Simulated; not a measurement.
# Fe2O4H2, r2SCAN: a self-consistent calculation at fixed positions

Program: an electronic-structure code (development build), plane waves with its own PAW datasets. The cell is a known structure type with other elements put in, at an estimated volume. It was generated, and needn't be a real material.

## Input

Lengths are in Å, energies in eV and positions fractional. Keys for the starting density, mixing and convergence are left out.

```yaml
crystal:
  lattice:
    - [4.86676019, 0.0, 0.0]
    - [0.0, 4.29973951, 0.0]
    - [0.0, 0.0, 2.96032847]
  atoms:
    - { symbol: Fe, position: [0.0, 0.262, 0.0] }
    - { symbol: Fe, position: [0.5, 0.738, 0.5] }
    - { symbol: O, position: [0.345, 0.509, 0.0] }
    - { symbol: O, position: [0.845, 0.491, 0.5] }
    - { symbol: O, position: [0.636, 0.015, 0.0] }
    - { symbol: O, position: [0.136, 0.985, 0.5] }
    - { symbol: H, position: [0.473, 0.215, 0.0] }
    - { symbol: H, position: [0.973, 0.785, 0.5] }
kpoints:
  mp_grid: { grid: [4, 4, 6], shift: [0.0, 0.0, 0.0] }
magnetization:
  spin_polarized: true
scf:
  occupations: { method: tetrahedron }
hamiltonian:
  pseudopotentials: { kind: paw }
  xc: r2scan
basis:
  ecutwfc: 500
```

## Result

- Free energy: -11278.3125 eV per cell, -1409.7891 eV per atom (its zero depends on the PAW datasets)
- Valence electrons: 58
- k-points at the start of the run: 52 (the crystal's symmetry wasn't imposed)
- Spin: collinear
- Total spin moment of the cell: about 0.0 μB

Electrons near each atom are the smooth valence density's integral over a sphere (radii in Å: Fe 1.40, O 0.95, H 0.66). The spheres may overlap, only waves up to 11 Å⁻¹ are summed, and the values aren't ionic charges. The spin moments are the program's own, from other spheres that don't overlap.

| Atom | Electrons | Spin moment, μB |
|---|---|---|
| Fe 1 | 16.05 | -3.77 |
| Fe 2 | 16.05 | 3.77 |
| O 3 | 5.81 | 0.08 |
| O 4 | 5.81 | -0.08 |
| O 5 | 5.84 | 0.07 |
| O 6 | 5.84 | -0.07 |
| H 7 | 0.75 | 0.00 |
| H 8 | 0.75 | 0.00 |

Long-wave Fourier components of the smooth valence density, as its integral over the cell times exp(-iG·r), in electrons:

| h k l | d, Å | Re | Im |
|---|---|---|---|
| 0 1 0 | 4.300 | -1.72 | 0.00 |
| 1 1 0 | 3.222 | 0.96 | -21.8 |
| 1 -1 0 | 3.222 | -0.96 | 21.8 |
| 1 0 1 | 2.529 | 9.63 | -0.74 |
| 1 0 -1 | 2.529 | 9.63 | -0.74 |
| 0 1 1 | 2.438 | 0.00 | -20.7 |
| 0 1 -1 | 2.438 | 0.00 | -20.7 |
| 2 0 0 | 2.433 | 16.5 | -0.25 |
| 1 1 1 | 2.180 | -2.14 | 10.7 |
| 1 1 -1 | 2.180 | -2.14 | 10.7 |
| 1 -1 1 | 2.180 | -2.14 | 10.7 |
| 1 -1 -1 | 2.180 | -2.14 | 10.7 |
| 0 2 0 | 2.150 | -5.02 | 0.00 |
| 2 1 0 | 2.118 | 0.33 | -12.6 |

This state isn't known to be the ground state.
